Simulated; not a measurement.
# Nb6Pt2, PBE: a self-consistent calculation at fixed positions

Program: an electronic-structure code (development build), plane waves with its own PAW datasets. The cell matches entry 1523069 of the Crystallography Open Database, at 0.977 times its volume per atom.

## Input

Lengths are in Å, energies in eV and positions fractional. Keys for the starting density, mixing and convergence are left out.

```yaml
crystal:
  lattice:
    - [5.09837885, 0.0, 0.0]
    - [0.0, 5.09837885, 0.0]
    - [0.0, 0.0, 5.09837885]
  atoms:
    - { symbol: Nb, position: [0.25, 0.0, 0.5], spin: 1, spin_axis: [0.44721, 0.0, 0.89443] }
    - { symbol: Nb, position: [0.5, 0.75, 0.0], spin: 1, spin_axis: [0.44721, 0.0, -0.89443] }
    - { symbol: Nb, position: [0.75, 0.0, 0.5], spin: 1, spin_axis: [0.44721, 0.0, 0.89443] }
    - { symbol: Nb, position: [0.5, 0.25, 0.0], spin: 1, spin_axis: [0.44721, 0.0, -0.89443] }
    - { symbol: Nb, position: [0.0, 0.5, 0.75], spin: 1, spin_axis: [0.44721, 0.0, 0.89443] }
    - { symbol: Nb, position: [0.0, 0.5, 0.25], spin: 1, spin_axis: [0.44721, 0.0, -0.89443] }
    - { symbol: Pt, position: [0.0, 0.0, 0.0] }
    - { symbol: Pt, position: [0.5, 0.5, 0.5] }
kpoints:
  mp_grid: { grid: [4, 4, 4], shift: [0.0, 0.0, 0.0] }
magnetization:
  noncollinear: true
  spin_orbit: false
scf:
  occupations: { method: methfessel_paxton, width: 0.1363 }
hamiltonian:
  pseudopotentials: { kind: paw }
  xc: pbe
basis:
  ecutwfc: 420
```

## Result

- Free energy: -52362.8558 eV per cell, -6545.3570 eV per atom (its zero depends on the PAW datasets)
- Energy extrapolated to zero smearing: -52362.8520 eV per cell
- Valence electrons: 114
- k-points at the start of the run: 18
- Spin: spinor wavefunctions, with every site's spin moment under 0.01 μB

Electrons near each atom are the smooth valence density's integral over a sphere (radii in Å: Nb 1.40, Pt 1.40). The spheres may overlap, only waves up to 11 Å⁻¹ are summed, and the values aren't ionic charges.

| Atom | Electrons |
|---|---|
| Nb 1 | 11.60 |
| Nb 2 | 11.60 |
| Nb 3 | 11.60 |
| Nb 4 | 11.60 |
| Nb 5 | 11.60 |
| Nb 6 | 11.60 |
| Pt 7 | 17.24 |
| Pt 8 | 17.24 |

Long-wave Fourier components of the smooth valence density, as its integral over the cell times exp(-iG·r), in electrons:

| h k l | d, Å | Re | Im |
|---|---|---|---|
| 0 1 1 | 3.605 | 8.77 | 0.00 |
| 0 1 -1 | 3.605 | 8.77 | 0.00 |
| 1 0 1 | 3.605 | 8.77 | 0.00 |
| 1 0 -1 | 3.605 | 8.77 | 0.00 |
| 1 1 0 | 3.605 | 8.77 | 0.00 |
| 1 -1 0 | 3.605 | 8.77 | 0.00 |
| 0 0 2 | 2.549 | 29.4 | 0.00 |
| 0 2 0 | 2.549 | 29.4 | 0.00 |
| 2 0 0 | 2.549 | 29.4 | 0.00 |
| 0 1 2 | 2.280 | 18.6 | 0.00 |
| 0 1 -2 | 2.280 | 18.6 | 0.00 |
| 0 2 1 | 2.280 | -18.6 | 0.00 |
| 0 2 -1 | 2.280 | -18.6 | 0.00 |
| 1 0 2 | 2.280 | -18.6 | 0.00 |

This state isn't known to be the ground state.
